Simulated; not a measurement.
# NaYN2, a composed functional: a self-consistent calculation at fixed positions

Program: an electronic-structure code (development build), plane waves with its own PAW datasets. The cell is a known structure type with other elements put in, then strained and with its atoms displaced. It was generated, and needn't be a real material.

## Input

Lengths are in Å, energies in eV and positions fractional. Keys for the starting density, mixing and convergence are left out.

```yaml
crystal:
  lattice:
    - [1.773453, 2.939721, -0.093385]
    - [-1.772399, 2.939112, -0.00243]
    - [-1.921418, 0.889079, 5.63037]
  atoms:
    - { symbol: Na, position: [0.514032, 0.998394, 0.520688] }
    - { symbol: "Y", position: [0.011108, 0.949922, 0.020722] }
    - { symbol: "N", position: [0.181905, 0.591495, 0.77174] }
    - { symbol: "N", position: [0.773576, 0.477619, 0.228974] }
kpoints:
  mp_grid: { grid: [4, 4, 2], shift: [0, 0, 0] }
magnetization:
  spin_polarized: false
scf:
  occupations: { method: fermi_dirac }
hamiltonian:
  pseudopotentials: { kind: paw }
  xc:
    exchange: pbe
    correlation: pbe
    exx: { coeff: 0.272, omega: 0.266 }
basis:
  ecutwfc: 420
```

## Result

The hybrid ran on the mesh above. Its free energy and density were then corrected to a 6×6×3 mesh, by adding the change that a PBE run showed between the two meshes.

- Free energy: -6104.6637 eV per cell, -1526.1659 eV per atom (its zero depends on the PAW datasets)
- Valence electrons: 30
- k-points at the start of the run: 20
- Spin: not polarised

Electrons near each atom are the smooth valence density's integral over a sphere (radii in Å: Na 1.40, Y 1.40, N 1.02). The spheres may overlap, only waves up to 11 Å⁻¹ are summed, and the values aren't ionic charges.

| Atom | Electrons |
|---|---|
| Na 1 | 8.51 |
| Y 2 | 9.17 |
| N 3 | 4.62 |
| N 4 | 4.68 |

Long-wave Fourier components of the smooth valence density, as its integral over the cell times exp(-iG·r), in electrons:

| h k l | d, Å | Re | Im |
|---|---|---|---|
| 0 0 1 | 5.593 | 1.70 | -0.07 |
| 0 1 1 | 3.001 | -4.75 | 2.57 |
| 1 0 0 | 2.953 | 0.48 | 0.53 |
| 1 1 0 | 2.910 | -1.17 | 1.68 |
| 1 0 -1 | 2.909 | 5.67 | -0.27 |
| 0 1 0 | 2.829 | 5.29 | 2.88 |
| 0 0 2 | 2.796 | 4.74 | -2.90 |
| 1 1 1 | 2.745 | 4.84 | -0.29 |
| 0 1 2 | 2.492 | 14.7 | -2.32 |
| 1 1 -1 | 2.444 | 15.3 | 1.37 |
| 1 0 1 | 2.389 | 14.9 | -1.34 |
| 1 0 -2 | 2.322 | -4.86 | -0.71 |
| 0 1 -1 | 2.220 | -1.55 | 0.48 |
| 1 1 2 | 2.176 | -3.59 | 1.95 |

This state isn't known to be the ground state.
